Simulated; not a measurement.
# Sr2Cr2O8, r2SCAN: a self-consistent calculation at fixed positions

Program: an electronic-structure code (development build), plane waves with its own PAW datasets. The cell matches entry 1547818 of the Crystallography Open Database, at 0.961 times its volume per atom.

## Input

Lengths are in Å, energies in eV and positions fractional. Keys for the starting density, mixing and convergence are left out.

```yaml
crystal:
  lattice:
    - [-2.452413, 2.452413, 5.84434197]
    - [2.452413, -2.452413, 5.84434197]
    - [2.452413, 2.452413, -5.84434197]
  atoms:
    - { symbol: Sr, position: [0.875, 0.625, 0.25] }
    - { symbol: Sr, position: [0.125, 0.375, 0.75] }
    - { symbol: Cr, position: [0.375, 0.125, 0.25] }
    - { symbol: Cr, position: [0.625, 0.875, 0.75] }
    - { symbol: O, position: [0.1577, 0.2824, 0.3499] }
    - { symbol: O, position: [0.7824, 0.9325, 0.1247] }
    - { symbol: O, position: [0.4325, 0.8078, 0.1501] }
    - { symbol: O, position: [0.3078, 0.6577, 0.3753] }
    - { symbol: O, position: [0.8423, 0.7176, 0.6501] }
    - { symbol: O, position: [0.2176, 0.0675, 0.8753] }
    - { symbol: O, position: [0.5675, 0.1922, 0.8499] }
    - { symbol: O, position: [0.6922, 0.3423, 0.6247] }
kpoints:
  mp_grid: { grid: [4, 4, 5], shift: [0.5, 0.5, 0.0] }
magnetization:
  spin_polarized: false
scf:
  occupations: { method: fermi_dirac }
  lower_state_search: "off"
hamiltonian:
  pseudopotentials: { kind: paw }
  xc: r2scan
basis:
  ecutwfc: 500
```

## Result

- Free energy: -18432.5351 eV per cell, -1536.0446 eV per atom (its zero depends on the PAW datasets)
- Energy extrapolated to zero smearing: -18432.5351 eV per cell
- Valence electrons: 96
- k-points at the start of the run: 40
- Spin: not polarised

Electrons near each atom are the smooth valence density's integral over a sphere (radii in Å: Sr 1.40, Cr 1.40, O 0.95). The spheres may overlap, only waves up to 11 Å⁻¹ are summed, and the values aren't ionic charges.

| Atom | Electrons |
|---|---|
| Sr 1 | 8.24 |
| Sr 2 | 8.24 |
| Cr 3 | 16.99 |
| Cr 4 | 16.99 |
| O 5 | 5.79 |
| O 6 | 5.79 |
| O 7 | 5.79 |
| O 8 | 5.79 |
| O 9 | 5.79 |
| O 10 | 5.79 |
| O 11 | 5.79 |
| O 12 | 5.79 |

Long-wave Fourier components of the smooth valence density, as its integral over the cell times exp(-iG·r), in electrons:

| h k l | d, Å | Re | Im |
|---|---|---|---|
| 0 1 0 | 4.523 | 11.8 | 0.00 |
| 0 1 -1 | 4.523 | 11.8 | 0.00 |
| 1 0 0 | 4.523 | -11.8 | 0.00 |
| 1 0 -1 | 4.523 | 11.8 | 0.00 |
| 1 2 -2 | 3.051 | 14.2 | 0.00 |
| 1 2 -1 | 3.051 | -14.2 | 0.00 |
| 2 1 -2 | 3.051 | -14.2 | 0.00 |
| 2 1 -1 | 3.051 | -14.2 | 0.00 |
| 0 2 -1 | 2.983 | 28.5 | 0.00 |
| 1 1 0 | 2.983 | -28.5 | 0.00 |
| 1 1 -2 | 2.983 | 28.5 | 0.00 |
| 2 0 -1 | 2.983 | -28.5 | 0.00 |
| 2 2 -2 | 2.922 | -12.2 | 0.00 |
| 1 -1 1 | 2.452 | -5.38 | 0.00 |

This state isn't known to be the ground state.
